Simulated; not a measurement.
# NaF6P, r2SCAN: a self-consistent calculation at fixed positions

Program: an electronic-structure code (development build), plane waves with its own PAW datasets. The cell is strained, with displaced atoms. It was generated, and needn't be a real material.

## Input

Lengths are in Å, energies in eV and positions fractional. Keys for the starting density, mixing and convergence are left out.

```yaml
crystal:
  lattice:
    - [0.014908, 3.88655, 3.917866]
    - [3.900079, 0.031233, 3.901541]
    - [3.911155, 3.881301, 0.020157]
  atoms:
    - { symbol: Na, position: [0.516048, 0.505641, 0.493975] }
    - { symbol: F, position: [0.800607, 0.226089, 0.205201] }
    - { symbol: F, position: [0.214412, 0.773966, 0.189932] }
    - { symbol: F, position: [0.187196, 0.809951, 0.78475] }
    - { symbol: F, position: [0.78589, 0.198087, 0.821615] }
    - { symbol: F, position: [0.174717, 0.224082, 0.804465] }
    - { symbol: F, position: [0.782801, 0.787897, 0.177767] }
    - { symbol: P, position: [0.013498, 0.966211, 0.018532] }
kpoints:
  mp_grid: { grid: [4, 4, 4], shift: [0.5, 0.5, 0.5] }
magnetization:
  spin_polarized: false
scf:
  occupations: { method: fermi_dirac, width: 0.0159 }
  lower_state_search: "off"
hamiltonian:
  pseudopotentials: { kind: paw }
  xc: r2scan
basis:
  ecutwfc: 500
```

## Result

- Free energy: -7110.9393 eV per cell, -888.8674 eV per atom (its zero depends on the PAW datasets)
- Energy extrapolated to zero smearing: -7110.9393 eV per cell
- Valence electrons: 56
- k-points at the start of the run: 32
- Spin: not polarised

Electrons near each atom are the smooth valence density's integral over a sphere (radii in Å: Na 1.40, F 0.96, P 1.39). The spheres may overlap, only waves up to 11 Å⁻¹ are summed, and the values aren't ionic charges.

| Atom | Electrons |
|---|---|
| Na 1 | 8.34 |
| F 2 | 6.80 |
| F 3 | 6.98 |
| F 4 | 6.93 |
| F 5 | 6.88 |
| F 6 | 6.86 |
| F 7 | 6.87 |
| P 8 | 11.48 |

Long-wave Fourier components of the smooth valence density, as its integral over the cell times exp(-iG·r), in electrons:

| h k l | d, Å | Re | Im |
|---|---|---|---|
| 1 1 1 | 4.516 | 3.79 | 1.24 |
| 1 0 0 | 4.493 | 6.53 | 1.42 |
| 0 0 1 | 4.485 | 8.19 | -0.28 |
| 0 1 0 | 4.468 | 3.79 | 0.35 |
| 1 1 0 | 3.900 | 23.1 | -1.59 |
| 0 1 1 | 3.898 | 22.7 | 1.92 |
| 1 0 1 | 3.868 | 23.6 | 2.63 |
| 2 1 1 | 2.759 | 0.27 | -4.45 |
| 1 2 1 | 2.758 | -1.59 | 1.17 |
| 1 0 -1 | 2.756 | 1.42 | -1.19 |
| 1 1 2 | 2.755 | 0.65 | 1.63 |
| 1 -1 0 | 2.737 | -0.07 | 0.52 |
| 0 1 -1 | 2.733 | 0.96 | -1.85 |
| 2 2 1 | 2.358 | -6.73 | 0.46 |

This state isn't known to be the ground state.
